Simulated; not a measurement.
# GeS4SrLi2, Hartree-Fock: a self-consistent calculation at fixed positions

Program: an electronic-structure code (development build), plane waves with its own PAW datasets. The cell matches entry 1550651 of the Crystallography Open Database, at 1.016 times its volume per atom.

## Input

Lengths are in Å, energies in eV and positions fractional. Keys for the starting density, mixing and convergence are left out.

```yaml
crystal:
  lattice:
    - [-3.288318, 3.288318, 3.896018]
    - [3.288318, -3.288318, 3.896018]
    - [3.288318, 3.288318, -3.896018]
  atoms:
    - { symbol: Ge, position: [0.5, 0.5, 0.0] }
    - { symbol: S, position: [0.14205, 0.53335, 0.0] }
    - { symbol: S, position: [0.46665, 0.46665, 0.6087] }
    - { symbol: S, position: [0.53335, 0.14205, 0.0] }
    - { symbol: S, position: [0.85795, 0.85795, 0.3913] }
    - { symbol: Sr, position: [0.0, 0.0, 0.0] }
    - { symbol: Li, position: [0.75, 0.25, 0.5] }
    - { symbol: Li, position: [0.25, 0.75, 0.5] }
kpoints:
  mp_grid: { grid: [2, 2, 3], shift: [0, 0, 0] }
magnetization:
  spin_polarized: false
scf:
  occupations: { method: cold, width: 0.2586 }
hamiltonian:
  pseudopotentials: { kind: paw }
  xc: hf
basis:
  ecutwfc: 420
```

## Result

The hybrid ran on the mesh above. Its free energy and density were then corrected to a 4×4×4 mesh, by adding the change that a PBE run showed between the two meshes.

- Free energy: -11729.4371 eV per cell, -1466.1796 eV per atom (its zero depends on the PAW datasets)
- Valence electrons: 54
- k-points at the start of the run: 6
- Spin: not polarised

Electrons near each atom are the smooth valence density's integral over a sphere (radii in Å: Ge 1.40, S 1.32, Sr 1.40, Li 1.40). The spheres may overlap, only waves up to 11 Å⁻¹ are summed, and the values aren't ionic charges.

| Atom | Electrons |
|---|---|
| Ge 1 | 13.32 |
| S 2 | 5.48 |
| S 3 | 5.49 |
| S 4 | 5.48 |
| S 5 | 5.49 |
| Sr 6 | 7.89 |
| Li 7 | 2.78 |
| Li 8 | 2.78 |

Long-wave Fourier components of the smooth valence density, as its integral over the cell times exp(-iG·r), in electrons:

| h k l | d, Å | Re | Im |
|---|---|---|---|
| 0 1 0 | 5.026 | -7.93 | 0.00 |
| 0 1 -1 | 5.026 | -7.93 | 0.00 |
| 1 0 0 | 5.026 | -7.93 | 0.00 |
| 1 0 -1 | 5.026 | -7.93 | 0.00 |
| 0 0 1 | 4.650 | 15.6 | 0.00 |
| 1 -1 0 | 4.650 | 15.6 | 0.00 |
| 1 1 -1 | 3.896 | 5.55 | 0.00 |
| 1 -1 1 | 3.288 | 9.20 | 0.00 |
| 1 -1 -1 | 3.288 | 9.20 | 0.00 |
| 0 2 -1 | 2.986 | 17.3 | -8.56 |
| 1 1 0 | 2.986 | 17.3 | 8.56 |
| 1 1 -2 | 2.986 | 17.3 | 8.56 |
| 2 0 -1 | 2.986 | 17.3 | -8.56 |
| 0 1 1 | 2.752 | -3.69 | -4.79 |

This state isn't known to be the ground state.
